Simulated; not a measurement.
# SrSb2O6, PBEsol: a self-consistent calculation at fixed positions

Program: an electronic-structure code (development build), plane waves with its own PAW datasets. The cell is strained, with displaced atoms. It was generated, and needn't be a real material.

## Input

Lengths are in Å, energies in eV and positions fractional. Keys for the starting density, mixing and convergence are left out.

```yaml
crystal:
  lattice:
    - [2.676887, 4.583201, 0.002558]
    - [-2.702792, 4.598157, 0.009461]
    - [-0.007026, 0.007063, 5.418723]
  atoms:
    - { symbol: Sr, position: [0.022, 0.989951, 0.988885] }
    - { symbol: Sb, position: [0.349478, 0.309594, 0.492834] }
    - { symbol: Sb, position: [0.647638, 0.685857, 0.505434] }
    - { symbol: O, position: [0.391309, 0.607272, 0.278514] }
    - { symbol: O, position: [0.98561, 0.3768, 0.325624] }
    - { symbol: O, position: [0.631753, 0.985362, 0.301945] }
    - { symbol: O, position: [0.997617, 0.622429, 0.691246] }
    - { symbol: O, position: [0.623537, 0.381932, 0.695186] }
    - { symbol: O, position: [0.372576, 0.994977, 0.708496] }
kpoints:
  mp_grid: { grid: [4, 4, 4], shift: [0.0, 0.0, 0.0] }
magnetization:
  spin_polarized: false
scf:
  occupations: { method: gaussian, width: 0.2768 }
  lower_state_search: "off"
hamiltonian:
  pseudopotentials: { kind: paw }
  xc: pbesol
basis:
  ecutwfc: 420
```

## Result

- Free energy: -19674.7934 eV per cell, -2186.0882 eV per atom (its zero depends on the PAW datasets)
- Energy extrapolated to zero smearing: -19674.7934 eV per cell
- Valence electrons: 76
- k-points at the start of the run: 36
- Spin: not polarised

Electrons near each atom are the smooth valence density's integral over a sphere (radii in Å: Sr 1.40, Sb 1.40, O 0.95). The spheres may overlap, only waves up to 11 Å⁻¹ are summed, and the values aren't ionic charges.

| Atom | Electrons |
|---|---|
| Sr 1 | 7.99 |
| Sb 2 | 13.86 |
| Sb 3 | 14.19 |
| O 4 | 5.69 |
| O 5 | 5.73 |
| O 6 | 5.79 |
| O 7 | 5.71 |
| O 8 | 5.73 |
| O 9 | 5.78 |

Long-wave Fourier components of the smooth valence density, as its integral over the cell times exp(-iG·r), in electrons:

| h k l | d, Å | Re | Im |
|---|---|---|---|
| 0 0 1 | 5.419 | -27.4 | 0.50 |
| 0 1 0 | 4.653 | -7.08 | 0.69 |
| 1 0 0 | 4.630 | -11.2 | 0.00 |
| 1 1 0 | 4.591 | -9.23 | -1.70 |
| 0 1 1 | 3.536 | 14.2 | 1.92 |
| 0 1 -1 | 3.524 | 15.3 | 0.45 |
| 1 0 -1 | 3.522 | 16.4 | -2.71 |
| 1 0 1 | 3.519 | 17.0 | -0.78 |
| 1 1 1 | 3.507 | 18.8 | 0.23 |
| 1 1 -1 | 3.498 | 16.7 | 0.28 |
| 0 0 2 | 2.709 | 0.56 | 0.60 |
| 1 -1 0 | 2.690 | 8.77 | -0.88 |
| 1 2 0 | 2.667 | 7.07 | -0.29 |
| 2 1 0 | 2.654 | 7.92 | -0.57 |

This state isn't known to be the ground state.
